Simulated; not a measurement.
# P2Sr2Ag2, a composed functional: a self-consistent calculation at fixed positions

Program: an electronic-structure code (development build), plane waves with its own PAW datasets. The cell is strained, with displaced atoms. It was generated, and needn't be a real material.

## Input

Lengths are in Å, energies in eV and positions fractional. Keys for the starting density, mixing and convergence are left out.

```yaml
crystal:
  lattice:
    - [4.357353, 0.003533, 0.015497]
    - [-2.175617, 3.730159, 0.00505]
    - [0.028927, 0.027585, 8.195699]
  atoms:
    - { symbol: P, position: [0.38304, 0.67388, 0.248327] }
    - { symbol: P, position: [0.651258, 0.35703, 0.762417] }
    - { symbol: Sr, position: [0.933272, 0.957224, 0.019577] }
    - { symbol: Sr, position: [0.009854, 0.020046, 0.501534] }
    - { symbol: Ag, position: [0.344326, 0.664262, 0.748023] }
    - { symbol: Ag, position: [0.624905, 0.318074, 0.24717] }
kpoints:
  mp_grid: { grid: [5, 5, 3], shift: [0.0, 0.5, 0.0] }
magnetization:
  spin_polarized: false
scf:
  occupations: { method: fermi_dirac }
  lower_state_search: "off"
hamiltonian:
  pseudopotentials: { kind: paw }
  xc: { exchange: r2scan, correlation: pbesol }
basis:
  ecutwfc: 500
```

## Result

- Free energy: -23876.6848 eV per cell, -3979.4475 eV per atom (its zero depends on the PAW datasets)
- Energy extrapolated to zero smearing: -23876.6840 eV per cell
- Valence electrons: 68
- k-points at the start of the run: 38
- Spin: not polarised

Electrons near each atom are the smooth valence density's integral over a sphere (radii in Å: P 1.39, Sr 1.40, Ag 1.40). The spheres may overlap, only waves up to 11 Å⁻¹ are summed, and the values aren't ionic charges.

| Atom | Electrons |
|---|---|
| P 1 | 4.85 |
| P 2 | 4.69 |
| Sr 3 | 8.11 |
| Sr 4 | 8.05 |
| Ag 5 | 18.30 |
| Ag 6 | 18.39 |

Long-wave Fourier components of the smooth valence density, as the integral over the cell of the density times exp(-iG·r), in electrons:

| h k l | d, Å | Re | Im |
|---|---|---|---|
| 0 0 1 | 8.195 | 0.44 | -0.96 |
| 0 0 2 | 4.098 | -23.9 | -2.16 |
| 1 0 0 | 3.766 | -10.9 | 0.63 |
| 1 -1 0 | 3.760 | -1.10 | 0.84 |
| 0 1 0 | 3.732 | -5.07 | 0.40 |
| 1 0 1 | 3.434 | 17.2 | 4.86 |
| 1 -1 1 | 3.421 | -20.8 | -1.79 |
| 1 -1 -1 | 3.414 | 20.4 | 1.59 |
| 1 0 -1 | 3.409 | -18.5 | 1.05 |
| 0 1 1 | 3.405 | -20.4 | -0.73 |
| 0 1 -1 | 3.388 | 19.8 | 3.86 |
| 1 0 2 | 2.786 | 25.3 | 2.04 |
| 1 -1 2 | 2.774 | 18.5 | 0.31 |
| 0 1 2 | 2.768 | 21.0 | 0.08 |

This state isn't known to be the ground state.
